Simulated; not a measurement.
# Cu2Al2O4, r2SCAN: a self-consistent calculation at fixed positions

Program: an electronic-structure code (development build), plane waves with its own PAW datasets. The cell matches entry 9008313 of the Crystallography Open Database, at 0.969 times its volume per atom.

## Input

Lengths are in Å, energies in eV and positions fractional. Keys for the starting density, mixing and convergence are left out.

```yaml
crystal:
  lattice:
    - [2.82845803, 0.0, 0.0]
    - [-1.41422902, 2.44951591, 0.0]
    - [0.0, 0.0, 11.17626891]
  atoms:
    - { symbol: Cu, position: [0.33333, 0.66667, 0.25] }
    - { symbol: Cu, position: [0.66666, 0.33333, 0.75] }
    - { symbol: Al, position: [0.0, 0.0, 0.0] }
    - { symbol: Al, position: [0.0, 0.0, 0.5] }
    - { symbol: O, position: [0.33333, 0.66667, 0.0859] }
    - { symbol: O, position: [0.66666, 0.33333, 0.5859] }
    - { symbol: O, position: [0.33333, 0.66667, 0.4141] }
    - { symbol: O, position: [0.66667, 0.33334, 0.9141] }
kpoints:
  mp_grid: { grid: [7, 7, 2], shift: [0.0, 0.0, 0.0] }
magnetization:
  spin_polarized: true
scf:
  occupations: { method: fermi_dirac }
hamiltonian:
  pseudopotentials: { kind: paw }
  xc: r2scan
basis:
  ecutwfc: 500
```

## Result

- Free energy: -16625.4998 eV per cell, -2078.1875 eV per atom (its zero depends on the PAW datasets)
- Energy extrapolated to zero smearing: -16625.4998 eV per cell
- Valence electrons: 68
- k-points at the start of the run: 16
- Spin: collinear, with every site's spin moment under 0.01 μB

Electrons near each atom are the smooth valence density's integral over a sphere (radii in Å: Cu 1.40, Al 1.40, O 0.95). The spheres may overlap, only waves up to 11 Å⁻¹ are summed, and the values aren't ionic charges.

| Atom | Electrons |
|---|---|
| Cu 1 | 19.06 |
| Cu 2 | 19.06 |
| Al 3 | 4.11 |
| Al 4 | 4.11 |
| O 5 | 5.93 |
| O 6 | 5.93 |
| O 7 | 5.93 |
| O 8 | 5.93 |

Long-wave Fourier components of the smooth valence density, as its integral over the cell times exp(-iG·r), in electrons:

| h k l | d, Å | Re | Im |
|---|---|---|---|
| 0 0 2 | 5.588 | -20.7 | 0.00 |
| 0 0 4 | 2.794 | 19.4 | 0.00 |
| 0 1 0 | 2.450 | -20.6 | 0.00 |
| 1 0 0 | 2.450 | -20.6 | 0.00 |
| 1 -1 0 | 2.450 | -20.6 | 0.00 |
| 0 1 1 | 2.393 | 29.1 | 0.00 |
| 0 1 -1 | 2.393 | -29.1 | 0.00 |
| 1 0 1 | 2.393 | -29.1 | 0.00 |
| 1 0 -1 | 2.393 | 29.1 | 0.00 |
| 1 -1 1 | 2.393 | 29.1 | 0.00 |
| 1 -1 -1 | 2.393 | -29.1 | 0.00 |
| 0 1 2 | 2.243 | 9.04 | 0.00 |
| 0 1 -2 | 2.243 | 9.04 | 0.00 |
| 1 0 2 | 2.243 | 9.04 | 0.00 |

This state isn't known to be the ground state.
